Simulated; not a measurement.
# Ni2Cr4O8, PBE +U: a self-consistent calculation at fixed positions

Program: an electronic-structure code (development build), plane waves with its own PAW datasets. The cell matches entry 2009226 of the Crystallography Open Database, at 0.966 times its volume per atom.

## Input

Lengths are in Å, energies in eV and positions fractional. Keys for the starting density, mixing and convergence are left out.

```yaml
crystal:
  lattice:
    - [0.0, 4.10711284, 4.10711284]
    - [4.10711284, 0.0, 4.10711284]
    - [4.10711284, 4.10711284, 0.0]
  atoms:
    - { symbol: Ni, position: [0.375, 0.375, 0.375], spin: 2.0 }
    - { symbol: Ni, position: [0.625, 0.625, 0.625], spin: -2.0 }
    - { symbol: Cr, position: [0.0, 0.0, 0.5], spin: 3.0 }
    - { symbol: Cr, position: [0.0, 0.5, 0.0], spin: -3.0 }
    - { symbol: Cr, position: [0.0, 0.0, 0.0], spin: 3.0 }
    - { symbol: Cr, position: [0.5, 0.0, 0.0], spin: -3.0 }
    - { symbol: O, position: [0.2386, 0.2385, 0.2385] }
    - { symbol: O, position: [0.2156, 0.7615, 0.7614] }
    - { symbol: O, position: [0.2385, 0.2386, 0.7844] }
    - { symbol: O, position: [0.7615, 0.2156, 0.7615] }
    - { symbol: O, position: [0.7844, 0.2385, 0.2385] }
    - { symbol: O, position: [0.7615, 0.7614, 0.7615] }
    - { symbol: O, position: [0.2385, 0.7844, 0.2386] }
    - { symbol: O, position: [0.7614, 0.7615, 0.2156] }
kpoints:
  mp_grid: { grid: [4, 4, 4], shift: [0.0, 0.0, 0.0] }
magnetization:
  spin_polarized: true
scf:
  occupations: { method: fermi_dirac, width: 0.0604 }
hamiltonian:
  pseudopotentials: { kind: paw }
  xc: pbe
  hubbard:
    projectors: all-electron-ortho-atomic
    sites:
      - { species: Cr, l: d, u_eff: 1.05 }
      - { species: Ni, l: d, u_eff: 5.75 }
      - { species: O, l: p, u_eff: 3.42 }
basis:
  ecutwfc: 420
```

## Result

- Free energy: -29716.7648 eV per cell, -2122.6261 eV per atom (its zero depends on the PAW datasets)
- Energy extrapolated to zero smearing: -29716.7648 eV per cell
- Valence electrons: 140
- k-points at the start of the run: 36 (the crystal's symmetry wasn't imposed)
- Spin: collinear
- Total spin moment of the cell: about 0.0 μB

Electrons near each atom are the smooth valence density's integral over a sphere (radii in Å: Ni 1.38, Cr 1.40, O 0.95). The spheres may overlap, only waves up to 11 Å⁻¹ are summed, and the values aren't ionic charges. The spin moments are the program's own, from other spheres that don't overlap.

| Atom | Electrons | Spin moment, μB |
|---|---|---|
| Ni 1 | 17.74 | 1.69 |
| Ni 2 | 17.74 | -1.69 |
| Cr 3 | 14.33 | 2.37 |
| Cr 4 | 14.33 | -2.36 |
| Cr 5 | 14.33 | 2.36 |
| Cr 6 | 14.33 | -2.37 |
| O 7 | 5.85 | 0.02 |
| O 8 | 5.85 | -0.03 |
| O 9 | 5.85 | 0.03 |
| O 10 | 5.85 | -0.02 |
| O 11 | 5.86 | 0.03 |
| O 12 | 5.86 | -0.01 |
| O 13 | 5.86 | 0.01 |
| O 14 | 5.86 | -0.03 |

Long-wave Fourier components of the smooth valence density, as its integral over the cell times exp(-iG·r), in electrons:

| h k l | d, Å | Re | Im |
|---|---|---|---|
| 0 0 1 | 4.742 | 5.54 | 0.00 |
| 0 1 0 | 4.742 | 5.58 | -0.02 |
| 1 0 0 | 4.742 | 5.54 | 0.00 |
| 1 1 1 | 4.742 | -5.58 | 0.02 |
| 1 0 1 | 4.107 | 0.04 | 0.01 |
| 1 2 1 | 2.904 | -27.0 | -0.08 |
| 2 1 1 | 2.904 | -27.1 | -0.04 |
| 0 1 -1 | 2.904 | 27.1 | 0.04 |
| 1 0 -1 | 2.904 | 27.1 | 0.00 |
| 1 1 2 | 2.904 | -27.1 | -0.04 |
| 1 -1 0 | 2.904 | 27.1 | -0.04 |
| 0 1 2 | 2.477 | 32.2 | 0.00 |
| 0 2 1 | 2.477 | 32.2 | 0.05 |
| 1 0 2 | 2.477 | 32.2 | 0.00 |

This state isn't known to be the ground state.
